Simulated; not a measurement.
# Os4Si4Sm2, PBE: a self-consistent calculation at fixed positions

Program: an electronic-structure code (development build), plane waves with its own PAW datasets. The cell is strained, with displaced atoms. It was generated, and needn't be a real material.

## Input

Lengths are in Å, energies in eV and positions fractional. Keys for the starting density, mixing and convergence are left out.

```yaml
crystal:
  lattice:
    - [-1.971114, 6.109881, 4.924206]
    - [4.064892, 0.054622, -0.017422]
    - [2.080358, 2.028662, -4.86791]
  atoms:
    - { symbol: Os, position: [0.395892, 0.297111, 0.84325], spin: 2.0 }
    - { symbol: Os, position: [0.897319, 0.219354, 0.350611], spin: 2.0 }
    - { symbol: Os, position: [0.10804, 0.709966, 0.619441], spin: 2.0 }
    - { symbol: Os, position: [0.607031, 0.759057, 0.09504], spin: 2.0 }
    - { symbol: Si, position: [0.185432, 0.380639, 0.430925] }
    - { symbol: Si, position: [0.676812, 0.302813, 0.92294] }
    - { symbol: Si, position: [0.294699, 0.594423, 0.06331] }
    - { symbol: Si, position: [0.806682, 0.616043, 0.570699] }
    - { symbol: Sm, position: [0.003597, 0.984432, 0.013126], spin: 5.0 }
    - { symbol: Sm, position: [0.474708, 0.989838, 0.545535], spin: 5.0 }
kpoints:
  mp_grid: { grid: [3, 5, 4], shift: [0.0, 0.0, 0.5] }
magnetization:
  spin_polarized: true
scf:
  occupations: { method: methfessel_paxton, width: 0.1581 }
hamiltonian:
  pseudopotentials: { kind: paw }
  xc: pbe
basis:
  ecutwfc: 420
```

## Result

- Free energy: -64571.8054 eV per cell, -6457.1805 eV per atom (its zero depends on the PAW datasets)
- Energy extrapolated to zero smearing: -64571.8020 eV per cell
- Valence electrons: 112
- k-points at the start of the run: 30
- Spin: collinear
- Total spin moment of the cell: about 10.8 μB

Electrons near each atom are the smooth valence density's integral over a sphere (radii in Å: Os 1.40, Si 1.40, Sm 1.40). The spheres may overlap, only waves up to 11 Å⁻¹ are summed, and the values aren't ionic charges. The spin moments are the program's own, from other spheres that don't overlap.

| Atom | Electrons | Spin moment, μB |
|---|---|---|
| Os 1 | 15.43 | -0.10 |
| Os 2 | 15.24 | -0.07 |
| Os 3 | 15.31 | -0.05 |
| Os 4 | 15.31 | -0.06 |
| Si 5 | 4.61 | 0.00 |
| Si 6 | 4.92 | 0.00 |
| Si 7 | 3.99 | 0.00 |
| Si 8 | 3.96 | 0.00 |
| Sm 9 | 13.90 | 5.35 |
| Sm 10 | 14.04 | 5.26 |

Long-wave Fourier components of the smooth valence density, as the integral over the cell of the density times exp(-iG·r), in electrons:

| h k l | d, Å | Re | Im |
|---|---|---|---|
| 1 0 0 | 7.545 | 0.26 | -2.91 |
| 0 0 1 | 5.043 | 1.21 | 4.65 |
| 1 0 -1 | 4.873 | -25.9 | 14.1 |
| 2 0 0 | 3.773 | 26.3 | 1.89 |
| 1 -1 -1 | 3.762 | 11.4 | 5.44 |
| 0 1 0 | 3.739 | 13.0 | 1.24 |
| 1 0 1 | 3.736 | 11.8 | -3.42 |
| 0 1 1 | 3.613 | -0.57 | -2.50 |
| 2 0 -1 | 3.535 | 0.94 | -7.13 |
| 1 -1 0 | 3.528 | 1.01 | 4.00 |
| 1 1 0 | 3.197 | 1.48 | 3.90 |
| 2 -1 -1 | 3.166 | -1.92 | -8.62 |
| 1 1 1 | 2.914 | -13.3 | -4.96 |
| 2 -1 0 | 2.837 | -13.3 | 2.24 |

This state isn't known to be the ground state. An open f shell has many self-consistent states, and a run often ends in a higher one.
